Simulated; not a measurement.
# InPd2Er, revPBE +U: a self-consistent calculation at fixed positions

Program: an electronic-structure code (development build), plane waves with its own PAW datasets. The cell matches entry 1524286 of the Crystallography Open Database, at 1.040 times its volume per atom.

## Input

Lengths are in Å, energies in eV and positions fractional. Keys for the starting density, mixing and convergence are left out.

```yaml
crystal:
  lattice:
    - [0.0, 3.384153, 3.384153]
    - [3.384153, 0.0, 3.384153]
    - [3.384153, 3.384153, 0.0]
  atoms:
    - { symbol: In, position: [0.0, 0.0, 0.0], spin: 0.0 }
    - { symbol: Pd, position: [0.25, 0.25, 0.25], spin: 1.0 }
    - { symbol: Pd, position: [0.75, 0.75, 0.75], spin: 1.0 }
    - { symbol: Er, position: [0.5, 0.5, 0.5], spin: 3.0 }
kpoints:
  mp_grid: { grid: [5, 5, 5], shift: [0.0, 0.0, 0.0] }
magnetization:
  spin_polarized: true
  magnetic_field: -397.03
scf:
  occupations: { method: fermi_dirac, width: 0.0414 }
hamiltonian:
  pseudopotentials: { kind: paw }
  xc: revpbe
  hubbard:
    projectors: all-electron-ortho-atomic
    sites:
      - { species: Er, l: f, u_eff: 5.47 }
      - { species: Pd, l: d, u_eff: 1.61 }
basis:
  ecutwfc: 420
```

## Result

- Free energy: -31657.6401 eV per cell, -7914.4100 eV per atom (its zero depends on the PAW datasets)
- Energy extrapolated to zero smearing: -31657.6335 eV per cell
- Valence electrons: 71
- k-points at the start of the run: 63 (the crystal's symmetry wasn't imposed)
- Spin: collinear
- Total spin moment of the cell: about -3.3 μB

Electrons near each atom are the smooth valence density's integral over a sphere (radii in Å: In 1.40, Pd 1.40, Er 1.40). The spheres may overlap, only waves up to 11 Å⁻¹ are summed, and the values aren't ionic charges. The spin moments are the program's own, from other spheres that don't overlap.

| Atom | Electrons | Spin moment, μB |
|---|---|---|
| In 1 | 11.52 | -0.03 |
| Pd 2 | 17.32 | -0.02 |
| Pd 3 | 17.32 | -0.02 |
| Er 4 | 19.85 | -3.05 |

Long-wave Fourier components of the smooth valence density, as its integral over the cell times exp(-iG·r), in electrons:

| h k l | d, Å | Re | Im |
|---|---|---|---|
| 0 1 0 | 3.908 | -7.42 | 0.00 |
| 1 0 0 | 3.908 | -7.42 | 0.00 |
| 1 1 1 | 3.908 | -7.42 | 0.00 |
| 0 0 1 | 3.908 | -7.42 | 0.00 |
| 0 1 1 | 3.384 | -1.78 | 0.00 |
| 1 0 1 | 3.384 | -1.78 | 0.00 |
| 1 1 0 | 3.384 | -1.78 | 0.00 |
| 1 1 2 | 2.393 | 36.8 | 0.00 |
| 1 2 1 | 2.393 | 36.8 | 0.00 |
| 1 -1 0 | 2.393 | 36.8 | 0.00 |
| 2 1 1 | 2.393 | 36.8 | 0.00 |
| 0 1 -1 | 2.393 | 36.8 | 0.00 |
| 1 0 -1 | 2.393 | 36.8 | 0.00 |
| 0 1 2 | 2.041 | -5.44 | 0.00 |

This state isn't known to be the ground state. An open f shell has many self-consistent states, and a run often ends in a higher one.
